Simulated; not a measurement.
# Cd2H4O4, PBE: a self-consistent calculation at fixed positions

Program: an electronic-structure code (development build), plane waves with its own PAW datasets. The cell is disordered. It was generated, and needn't be a real material.

## Input

Lengths are in Å, energies in eV and positions fractional. Keys for the starting density, mixing and convergence are left out.

```yaml
crystal:
  lattice:
    - [5.060074, 0.178107, -0.826981]
    - [0.313937, 3.982402, -0.412912]
    - [-0.230091, -0.12233, 5.086585]
  atoms:
    - { symbol: Cd, position: [0.191605, 0.704704, 0.237843] }
    - { symbol: Cd, position: [0.564052, 0.205438, 0.608725] }
    - { symbol: H, position: [0.776678, 0.610958, 0.909244] }
    - { symbol: H, position: [0.99072, 0.380614, 0.743728] }
    - { symbol: H, position: [0.514605, 0.80097, 0.871823] }
    - { symbol: O, position: [0.303571, 0.140722, 0.969761] }
    - { symbol: O, position: [0.928909, 0.2123, 0.02535] }
    - { symbol: O, position: [0.05322, 0.854858, 0.717688] }
    - { symbol: H, position: [0.660518, 0.473584, 0.106341] }
    - { symbol: O, position: [0.782177, 0.638923, 0.42829] }
kpoints:
  mp_grid: { grid: [4, 5, 4], shift: [0.5, 0.0, 0.5] }
magnetization:
  spin_polarized: false
scf:
  occupations: { method: fermi_dirac }
  lower_state_search: "off"
hamiltonian:
  pseudopotentials: { kind: paw }
  xc: pbe
basis:
  ecutwfc: 420
```

## Result

- Free energy: -18825.7256 eV per cell, -1882.5726 eV per atom (its zero depends on the PAW datasets)
- Energy extrapolated to zero smearing: -18825.6778 eV per cell
- Valence electrons: 68
- k-points at the start of the run: 40
- Spin: not polarised

Electrons near each atom are the smooth valence density's integral over a sphere (radii in Å: Cd 1.40, H 0.66, O 0.95). The spheres may overlap, only waves up to 11 Å⁻¹ are summed, and the values aren't ionic charges.

| Atom | Electrons |
|---|---|
| Cd 1 | 18.45 |
| Cd 2 | 18.49 |
| H 3 | 0.50 |
| H 4 | 0.38 |
| H 5 | 0.50 |
| O 6 | 5.37 |
| O 7 | 5.39 |
| O 8 | 5.30 |
| H 9 | 0.45 |
| O 10 | 5.37 |

Long-wave Fourier components of the smooth valence density, as its integral over the cell times exp(-iG·r), in electrons:

| h k l | d, Å | Re | Im |
|---|---|---|---|
| 1 0 0 | 4.992 | -0.64 | -6.75 |
| 0 0 1 | 4.955 | -5.34 | -1.84 |
| 0 1 0 | 3.960 | 2.61 | -0.33 |
| 1 0 -1 | 3.915 | 25.0 | -0.28 |
| 1 1 0 | 3.273 | 10.6 | 15.9 |
| 0 1 -1 | 3.268 | -17.7 | -10.2 |
| 1 0 1 | 3.220 | -1.43 | -20.3 |
| 1 1 -1 | 3.049 | 3.80 | -7.62 |
| 1 -1 0 | 2.956 | -16.3 | -18.4 |
| 0 1 1 | 2.944 | 20.3 | 10.3 |
| 1 -1 -1 | 2.578 | -3.78 | 3.32 |
| 1 -1 1 | 2.501 | 11.4 | 17.8 |
| 2 0 0 | 2.496 | -1.55 | -12.0 |
| 1 1 1 | 2.496 | -2.24 | -17.7 |

This state isn't known to be the ground state.
